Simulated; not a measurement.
# As2LaTi2, PBE: a self-consistent calculation at fixed positions

Program: an electronic-structure code (development build), plane waves with its own PAW datasets. The cell is a known structure type with other elements put in, then strained and with its atoms displaced. It was generated, and needn't be a real material.

## Input

Lengths are in Å, energies in eV and positions fractional. Keys for the starting density, mixing and convergence are left out.

```yaml
crystal:
  lattice:
    - [0.053259, 4.230432, -0.099157]
    - [4.320061, 0.053259, 0.049128]
    - [2.127613, 2.261021, -5.244828]
  atoms:
    - { symbol: As, position: [0.347712, 0.391938, 0.269762] }
    - { symbol: As, position: [0.615827, 0.63952, 0.770855] }
    - { symbol: La, position: [0.064272, 0.048922, 0.946257] }
    - { symbol: Ti, position: [0.692192, 0.214152, 0.524804] }
    - { symbol: Ti, position: [0.170821, 0.730428, 0.555485] }
kpoints:
  mp_grid: { grid: [5, 5, 4], shift: [0.5, 0.0, 0.5] }
magnetization:
  spin_polarized: false
scf:
  occupations: { method: fermi_dirac }
  lower_state_search: "off"
hamiltonian:
  pseudopotentials: { kind: paw }
  xc: pbe
basis:
  ecutwfc: 420
```

## Result

- Free energy: -20963.8694 eV per cell, -4192.7739 eV per atom (its zero depends on the PAW datasets)
- Energy extrapolated to zero smearing: -20963.7909 eV per cell
- Valence electrons: 65
- k-points at the start of the run: 50
- Spin: not polarised

Electrons near each atom are the smooth valence density's integral over a sphere (radii in Å: As 1.40, La 1.40, Ti 1.40). The spheres may overlap, only waves up to 11 Å⁻¹ are summed, and the values aren't ionic charges.

| Atom | Electrons |
|---|---|
| As 1 | 14.36 |
| As 2 | 14.74 |
| La 3 | 8.40 |
| Ti 4 | 11.28 |
| Ti 5 | 11.40 |

Long-wave Fourier components of the smooth valence density, as its integral over the cell times exp(-iG·r), in electrons:

| h k l | d, Å | Re | Im |
|---|---|---|---|
| 0 0 1 | 5.215 | -12.0 | 7.54 |
| 0 1 0 | 4.023 | -10.1 | -0.01 |
| 1 0 1 | 3.982 | -11.1 | -0.08 |
| 0 1 1 | 3.957 | -12.8 | 4.11 |
| 1 0 0 | 3.855 | -8.96 | -3.57 |
| 1 1 1 | 3.060 | 10.2 | -9.00 |
| 1 -1 0 | 2.982 | 9.49 | 0.15 |
| 1 0 2 | 2.748 | 14.1 | -0.75 |
| 0 1 -1 | 2.740 | 16.5 | -1.42 |
| 0 1 2 | 2.677 | 18.4 | -4.52 |
| 1 1 2 | 2.659 | 17.1 | 0.97 |
| 1 -1 1 | 2.646 | 17.4 | 0.88 |
| 1 0 -1 | 2.625 | 13.9 | -0.14 |
| 1 1 0 | 2.620 | 12.0 | 5.48 |

This state isn't known to be the ground state.
